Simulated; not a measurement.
# Rh3Mo, PBE: a self-consistent calculation at fixed positions

Program: an electronic-structure code (development build), plane waves with its own PAW datasets. The cell is a known structure type with other elements put in, then strained and with its atoms displaced. It was generated, and needn't be a real material.

## Input

Lengths are in Å, energies in eV and positions fractional. Keys for the starting density, mixing and convergence are left out.

```yaml
crystal:
  lattice:
    - [3.86208, -0.000147, -0.00317]
    - [-0.000147, 3.885015, 0.007963]
    - [-0.00317, 0.007963, 3.880108]
  atoms:
    - { symbol: Rh, position: [0.985704, 0.516376, 0.519853] }
    - { symbol: Rh, position: [0.519951, 0.994044, 0.509584] }
    - { symbol: Rh, position: [0.550645, 0.523559, 0.966557] }
    - { symbol: Mo, position: [0.994876, 0.944132, 0.001588] }
kpoints:
  mp_grid: { grid: [5, 5, 5], shift: [0.0, 0.5, 0.0] }
magnetization:
  spin_polarized: false
scf:
  occupations: { method: fermi_dirac }
  lower_state_search: "off"
hamiltonian:
  pseudopotentials: { kind: paw }
  xc: pbe
basis:
  ecutwfc: 420
```

## Result

- Free energy: -24164.7448 eV per cell, -6041.1862 eV per atom (its zero depends on the PAW datasets)
- Energy extrapolated to zero smearing: -24164.6883 eV per cell
- Valence electrons: 65
- k-points at the start of the run: 63
- Spin: not polarised

Electrons near each atom are the smooth valence density's integral over a sphere (radii in Å: Rh 1.40, Mo 1.40). The spheres may overlap, only waves up to 11 Å⁻¹ are summed, and the values aren't ionic charges.

| Atom | Electrons |
|---|---|
| Rh 1 | 16.57 |
| Rh 2 | 16.47 |
| Rh 3 | 16.63 |
| Mo 4 | 12.82 |

Long-wave Fourier components of the smooth valence density, as its integral over the cell times exp(-iG·r), in electrons:

| h k l | d, Å | Re | Im |
|---|---|---|---|
| 0 1 0 | 3.885 | -3.56 | 7.01 |
| 0 0 1 | 3.880 | -3.35 | 4.93 |
| 1 0 0 | 3.862 | -2.50 | 7.04 |
| 0 1 1 | 2.751 | -3.57 | -0.24 |
| 0 1 -1 | 2.740 | -2.71 | 5.18 |
| 1 0 -1 | 2.740 | -1.39 | 2.54 |
| 1 -1 0 | 2.739 | -3.12 | -4.15 |
| 1 1 0 | 2.739 | -4.46 | -0.79 |
| 1 0 1 | 2.735 | -3.02 | -0.20 |
| 1 -1 -1 | 2.242 | 27.4 | -2.84 |
| 1 1 1 | 2.239 | 27.8 | -2.29 |
| 1 1 -1 | 2.236 | 26.3 | -2.23 |
| 1 -1 1 | 2.233 | 28.0 | -2.57 |
| 0 2 0 | 1.942 | 21.6 | -0.06 |

This state isn't known to be the ground state.
